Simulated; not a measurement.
# GdOs2Au2, a composed functional: a self-consistent calculation at fixed positions

Program: an electronic-structure code (development build), plane waves with its own PAW datasets. The cell is a known structure type with other elements put in, at an estimated volume. It was generated, and needn't be a real material.

## Input

Lengths are in Å, energies in eV and positions fractional. Keys for the starting density, mixing and convergence are left out.

```yaml
crystal:
  lattice:
    - [0.0, 4.200399, 0.0]
    - [4.200399, 0.0, 0.0]
    - [2.100199, 2.100199, -5.031321]
  atoms:
    - { symbol: Gd, position: [0.0, 0.0, 0.0] }
    - { symbol: Os, position: [0.39, 0.39, 0.22] }
    - { symbol: Os, position: [0.61, 0.61, 0.78] }
    - { symbol: Au, position: [0.75, 0.25, 0.5] }
    - { symbol: Au, position: [0.25, 0.75, 0.5] }
kpoints:
  mp_grid: { grid: [5, 5, 4], shift: [0.0, 0.0, 0.0] }
magnetization:
  spin_polarized: false
scf:
  occupations: { method: fermi_dirac, width: 0.0438 }
  lower_state_search: "off"
hamiltonian:
  pseudopotentials: { kind: paw }
  xc: { exchange: { slater: 0.74, b88: 0.26 }, correlation: lyp }
basis:
  ecutwfc: 420
```

## Result

- Free energy: -57086.6774 eV per cell, -11417.3355 eV per atom (its zero depends on the PAW datasets)
- Energy extrapolated to zero smearing: -57086.5380 eV per cell
- Valence electrons: 88
- k-points at the start of the run: 33
- Spin: not polarised

Electrons near each atom are the smooth valence density's integral over a sphere (radii in Å: Gd 1.40, Os 1.40, Au 1.40). The spheres may overlap, only waves up to 11 Å⁻¹ are summed, and the values aren't ionic charges.

| Atom | Electrons |
|---|---|
| Gd 1 | 15.88 |
| Os 2 | 15.38 |
| Os 3 | 15.38 |
| Au 4 | 18.31 |
| Au 5 | 18.31 |

Long-wave Fourier components of the smooth valence density, as its integral over the cell times exp(-iG·r), in electrons:

| h k l | d, Å | Re | Im |
|---|---|---|---|
| 0 0 1 | 5.031 | -12.2 | 0.00 |
| 0 1 0 | 3.876 | -4.66 | 0.00 |
| 0 1 1 | 3.876 | -4.66 | 0.00 |
| 1 0 0 | 3.876 | -4.66 | 0.00 |
| 1 0 1 | 3.876 | -4.66 | 0.00 |
| 1 1 1 | 2.970 | 5.16 | 0.00 |
| 1 -1 0 | 2.970 | 5.16 | 0.00 |
| 0 1 2 | 2.621 | 16.6 | 0.00 |
| 0 1 -1 | 2.621 | 16.6 | 0.00 |
| 1 0 2 | 2.621 | 16.6 | 0.00 |
| 1 0 -1 | 2.621 | 16.6 | 0.00 |
| 1 1 0 | 2.558 | 31.7 | 0.00 |
| 1 1 2 | 2.558 | 31.7 | 0.00 |
| 1 -1 1 | 2.558 | 31.7 | 0.00 |

This state isn't known to be the ground state.
